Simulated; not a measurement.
# O4Au2Al2N2H2Na2, PBE: a self-consistent calculation at fixed positions

Program: an electronic-structure code (development build), plane waves with its own PAW datasets. The cell is a stack of two films. It was generated, and needn't be a real material.

## Input

Lengths are in Å, energies in eV and positions fractional. Keys for the starting density, mixing and convergence are left out.

```yaml
crystal:
  lattice:
    - [9.120199, -0.002362, -0.000452]
    - [0.000822, -3.175384, 0.000745]
    - [-0.000308, -0.001458, 6.215478]
  atoms:
    - { symbol: O, position: [0.776392, 0.589931, 0.419428] }
    - { symbol: O, position: [0.274517, 0.624336, 0.076773] }
    - { symbol: O, position: [0.109506, 0.64119, 0.401766] }
    - { symbol: O, position: [0.612158, 0.590997, 0.084143] }
    - { symbol: Au, position: [0.937702, 0.584662, 0.409122] }
    - { symbol: Au, position: [0.424613, 0.586792, 0.088128] }
    - { symbol: Al, position: [0.696076, 0.123701, 0.250141] }
    - { symbol: Al, position: [0.163084, 0.082931, 0.251731] }
    - { symbol: "N", position: [0.268281, 0.120468, 0.822848] }
    - { symbol: "N", position: [0.74879, 0.617898, 0.702209] }
    - { symbol: H, position: [0.417119, 0.11091, 0.781921] }
    - { symbol: H, position: [0.607748, 0.631755, 0.734777] }
    - { symbol: Na, position: [0.89096, 0.098739, 0.868835] }
    - { symbol: Na, position: [0.140782, 0.642229, 0.653953] }
kpoints:
  mp_grid: { grid: [2, 6, 3], shift: [0.5, 0.5, 0.0] }
magnetization:
  spin_polarized: false
scf:
  occupations: { method: fermi_dirac, width: 0.045 }
  lower_state_search: "off"
hamiltonian:
  pseudopotentials: { kind: paw }
  xc: pbe
basis:
  ecutwfc: 420
```

## Result

- Free energy: -33378.8139 eV per cell, -2384.2010 eV per atom (its zero depends on the PAW datasets)
- Energy extrapolated to zero smearing: -33378.7895 eV per cell
- Valence electrons: 98
- k-points at the start of the run: 18
- Spin: not polarised

Electrons near each atom are the smooth valence density's integral over a sphere (radii in Å: O 0.95, Au 1.40, Al 1.40, N 1.02, H 0.66, Na 1.40). The spheres may overlap, only waves up to 11 Å⁻¹ are summed, and the values aren't ionic charges.

| Atom | Electrons |
|---|---|
| O 1 | 6.55 |
| O 2 | 6.90 |
| O 3 | 6.48 |
| O 4 | 5.94 |
| Au 5 | 20.98 |
| Au 6 | 20.77 |
| Al 7 | 2.41 |
| Al 8 | 2.78 |
| N 9 | 4.55 |
| N 10 | 4.61 |
| H 11 | 0.58 |
| H 12 | 0.61 |
| Na 13 | 8.46 |
| Na 14 | 10.09 |

Long-wave Fourier components of the smooth valence density, as its integral over the cell times exp(-iG·r), in electrons:

| h k l | d, Å | Re | Im |
|---|---|---|---|
| 1 0 0 | 9.120 | 11.1 | -2.14 |
| 0 0 1 | 6.215 | 2.18 | -9.98 |
| 1 0 -1 | 5.136 | -32.2 | -16.6 |
| 1 0 1 | 5.136 | -31.3 | -5.65 |
| 2 0 0 | 4.560 | 1.70 | 14.5 |
| 2 0 -1 | 3.677 | -6.11 | 22.1 |
| 2 0 1 | 3.676 | 5.44 | -1.61 |
| 0 1 0 | 3.175 | -32.5 | 24.8 |
| 0 0 2 | 3.108 | 8.63 | 1.76 |
| 3 0 0 | 3.040 | -4.91 | 1.32 |
| 1 1 0 | 2.999 | 4.93 | 2.19 |
| 1 -1 0 | 2.998 | -2.15 | -0.59 |
| 1 0 -2 | 2.942 | 13.5 | -26.6 |
| 1 0 2 | 2.942 | -16.3 | 27.0 |

This state isn't known to be the ground state.
